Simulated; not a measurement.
# CaAu2GeSi, r2SCAN: a self-consistent calculation at fixed positions

Program: an electronic-structure code (development build), plane waves with its own PAW datasets. The cell is a crystal's, with a point defect. It was generated, and needn't be a real material.

## Input

Lengths are in Å, energies in eV and positions fractional. Keys for the starting density, mixing and convergence are left out.

```yaml
crystal:
  lattice:
    - [0.016984, 4.347735, 0.037904]
    - [4.422086, 0.016984, 0.001001]
    - [2.218374, 2.138401, -5.143756]
  atoms:
    - { symbol: Ca, position: [0.019537, 0.978909, 0.954556] }
    - { symbol: Au, position: [0.720686, 0.252703, 0.535102] }
    - { symbol: Au, position: [0.214915, 0.725952, 0.529375] }
    - { symbol: Ge, position: [0.372715, 0.360991, 0.263631] }
    - { symbol: Si, position: [0.629388, 0.67093, 0.692358] }
kpoints:
  mp_grid: { grid: [5, 5, 4], shift: [0.5, 0.5, 0.0] }
magnetization:
  spin_polarized: false
scf:
  occupations: { method: methfessel_paxton, width: 0.095 }
  lower_state_search: "off"
hamiltonian:
  pseudopotentials: { kind: paw }
  xc: r2scan
basis:
  ecutwfc: 500
```

## Result

- Free energy: -33091.9334 eV per cell, -6618.3867 eV per atom (its zero depends on the PAW datasets)
- Energy extrapolated to zero smearing: -33091.9333 eV per cell
- Valence electrons: 66
- k-points at the start of the run: 51
- Spin: not polarised

Electrons near each atom are the smooth valence density's integral over a sphere (radii in Å: Ca 1.40, Au 1.40, Ge 1.40, Si 1.40). The spheres may overlap, only waves up to 11 Å⁻¹ are summed, and the values aren't ionic charges.

| Atom | Electrons |
|---|---|
| Ca 1 | 8.39 |
| Au 2 | 18.22 |
| Au 3 | 18.22 |
| Ge 4 | 13.02 |
| Si 5 | 3.91 |

Long-wave Fourier components of the smooth valence density, as its integral over the cell times exp(-iG·r), in electrons:

| h k l | d, Å | Re | Im |
|---|---|---|---|
| 0 0 1 | 5.163 | -25.7 | -0.93 |
| 0 1 0 | 4.065 | -3.73 | -6.06 |
| 0 1 1 | 4.064 | -0.06 | 8.82 |
| 1 0 0 | 4.032 | -1.84 | -7.33 |
| 1 0 1 | 3.982 | -2.45 | 7.75 |
| 1 1 1 | 3.112 | -7.50 | 0.29 |
| 1 -1 0 | 3.088 | -7.41 | -5.11 |
| 1 0 -1 | 2.721 | 12.4 | -7.54 |
| 0 1 -1 | 2.716 | 14.5 | -5.57 |
| 0 1 2 | 2.716 | 9.08 | 9.80 |
| 1 1 0 | 2.680 | 24.0 | 13.9 |
| 1 0 2 | 2.676 | 13.5 | 7.23 |
| 1 -1 -1 | 2.664 | 23.7 | 12.6 |
| 1 1 2 | 2.651 | 23.6 | -8.38 |

This state isn't known to be the ground state.
